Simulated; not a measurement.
# LiAl2O5BeCl, PBE: a self-consistent calculation at fixed positions

Program: an electronic-structure code (development build), plane waves with its own PAW datasets. The cell is a crystal's, with a point defect. It was generated, and needn't be a real material.

## Input

Lengths are in Å, energies in eV and positions fractional. Keys for the starting density, mixing and convergence are left out.

```yaml
crystal:
  lattice:
    - [4.903523, -0.084835, -0.065278]
    - [-2.52523, 4.338036, 0.060224]
    - [-0.091602, 0.044698, 7.043819]
  atoms:
    - { symbol: Li, position: [0.015364, 0.022226, 0.001] }
    - { symbol: Al, position: [0.317375, 0.67089, 0.008211] }
    - { symbol: Al, position: [0.6587, 0.33681, 0.001966] }
    - { symbol: O, position: [0.9921, 0.624886, 0.149124] }
    - { symbol: O, position: [0.338497, 0.359169, 0.136398] }
    - { symbol: O, position: [0.640378, 0.99583, 0.134266] }
    - { symbol: O, position: [0.373402, 0.998943, 0.875484] }
    - { symbol: O, position: [0.637539, 0.632637, 0.871478] }
    - { symbol: Be, position: [0.998263, 0.37168, 0.866373] }
    - { symbol: Cl, position: [0.004574, 0.982084, 0.51687] }
kpoints:
  mp_grid: { grid: [4, 4, 3], shift: [0.0, 0.0, 0.0] }
magnetization:
  spin_polarized: false
scf:
  occupations: { method: fermi_dirac }
  lower_state_search: "off"
hamiltonian:
  pseudopotentials: { kind: paw }
  xc: pbe
basis:
  ecutwfc: 420
```

## Result

- Free energy: -5281.3438 eV per cell, -528.1344 eV per atom (its zero depends on the PAW datasets)
- Energy extrapolated to zero smearing: -5281.2267 eV per cell
- Valence electrons: 48
- k-points at the start of the run: 26
- Spin: not polarised

Electrons near each atom are the smooth valence density's integral over a sphere (radii in Å: Li 1.40, Al 1.40, O 0.95, Be 1.31, Cl 1.28). The spheres may overlap, only waves up to 11 Å⁻¹ are summed, and the values aren't ionic charges.

| Atom | Electrons |
|---|---|
| Li 1 | 3.86 |
| Al 2 | 4.64 |
| Al 3 | 4.56 |
| O 4 | 5.61 |
| O 5 | 5.61 |
| O 6 | 5.60 |
| O 7 | 5.69 |
| O 8 | 5.61 |
| Be 9 | 1.75 |
| Cl 10 | 5.87 |

Long-wave Fourier components of the smooth valence density, as its integral over the cell times exp(-iG·r), in electrons:

| h k l | d, Å | Re | Im |
|---|---|---|---|
| 0 0 1 | 7.042 | 20.6 | -3.61 |
| 1 -1 0 | 4.320 | 5.22 | -3.06 |
| 0 1 0 | 4.293 | 5.17 | 3.35 |
| 1 0 0 | 4.195 | -1.20 | -0.35 |
| 1 -1 -1 | 3.731 | -6.33 | -3.39 |
| 0 1 1 | 3.686 | -5.59 | 3.89 |
| 0 1 -1 | 3.646 | -0.70 | -1.68 |
| 1 -1 1 | 3.635 | -0.44 | 1.76 |
| 1 0 -1 | 3.630 | -7.60 | 3.48 |
| 1 0 1 | 3.578 | -8.26 | -3.71 |
| 0 0 2 | 3.521 | 5.11 | -4.97 |
| 1 -1 -2 | 2.769 | 0.85 | -1.23 |
| 0 1 2 | 2.739 | 2.03 | 1.14 |
| 1 0 -2 | 2.719 | 4.39 | 4.80 |

This state isn't known to be the ground state.
